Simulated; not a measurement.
# BaOsO3, PBEsol with spin-orbit coupling: a self-consistent calculation at fixed positions

Program: an electronic-structure code (development build), plane waves with its own PAW datasets. The cell is a crystal's, with a point defect. It was generated, and needn't be a real material.

## Input

Lengths are in Å, energies in eV and positions fractional. Keys for the starting density, mixing and convergence are left out.

```yaml
crystal:
  lattice:
    - [3.915887, 0.011374, 0.1448]
    - [0.022581, 3.794036, 0.066055]
    - [0.156039, 0.076503, 3.892226]
  atoms:
    - { symbol: Ba, position: [0.041283, 0.936054, 0.95186] }
    - { symbol: Os, position: [0.508673, 0.484072, 0.486737], spin: 2, spin_axis: [0.04005, 0.01964, 0.999] }
    - { symbol: O, position: [0.49335, 0.462393, 0.08132] }
    - { symbol: O, position: [0.987831, 0.511347, 0.595018] }
    - { symbol: O, position: [0.517892, 0.994511, 0.557156] }
kpoints:
  mp_grid: { grid: [5, 5, 5], shift: [0.0, 0.0, 0.0] }
magnetization:
  noncollinear: true
  spin_orbit: true
scf:
  occupations: { method: fermi_dirac }
hamiltonian:
  pseudopotentials: { kind: paw_fr }
  xc: pbesol
basis:
  ecutwfc: 420
```

## Result

- Free energy: -18826.7389 eV per cell, -3765.3478 eV per atom (its zero depends on the PAW datasets)
- Energy extrapolated to zero smearing: -18826.6893 eV per cell
- Valence electrons: 44
- k-points at the start of the run: 125
- Spin: spinor wavefunctions, with every site's spin moment under 0.01 μB

Electrons near each atom are the smooth valence density's integral over a sphere (radii in Å: Ba 1.40, Os 1.40, O 0.95). The spheres may overlap, only waves up to 11 Å⁻¹ are summed, and the values aren't ionic charges.

| Atom | Electrons |
|---|---|
| Ba 1 | 7.74 |
| Os 2 | 16.65 |
| O 3 | 6.11 |
| O 4 | 5.83 |
| O 5 | 5.89 |

Long-wave Fourier components of the smooth valence density, as its integral over the cell times exp(-iG·r), in electrons:

| h k l | d, Å | Re | Im |
|---|---|---|---|
| 1 0 0 | 3.907 | -11.0 | 0.00 |
| 0 0 1 | 3.882 | -10.7 | 2.81 |
| 0 1 0 | 3.792 | -11.0 | 0.25 |
| 1 0 1 | 2.866 | 8.05 | 2.53 |
| 0 1 1 | 2.764 | 5.64 | 3.26 |
| 1 1 0 | 2.730 | 6.57 | 2.24 |
| 1 -1 0 | 2.712 | 6.00 | -3.75 |
| 0 1 -1 | 2.664 | 7.31 | -1.92 |
| 1 0 -1 | 2.654 | 7.31 | -6.21 |
| 1 1 1 | 2.322 | 4.87 | -4.53 |
| 1 -1 1 | 2.252 | 4.09 | -5.68 |
| 1 -1 -1 | 2.196 | 4.07 | 4.40 |
| 1 1 -1 | 2.154 | 3.78 | 5.24 |
| 2 0 0 | 1.953 | 14.2 | -0.84 |

This state isn't known to be the ground state.
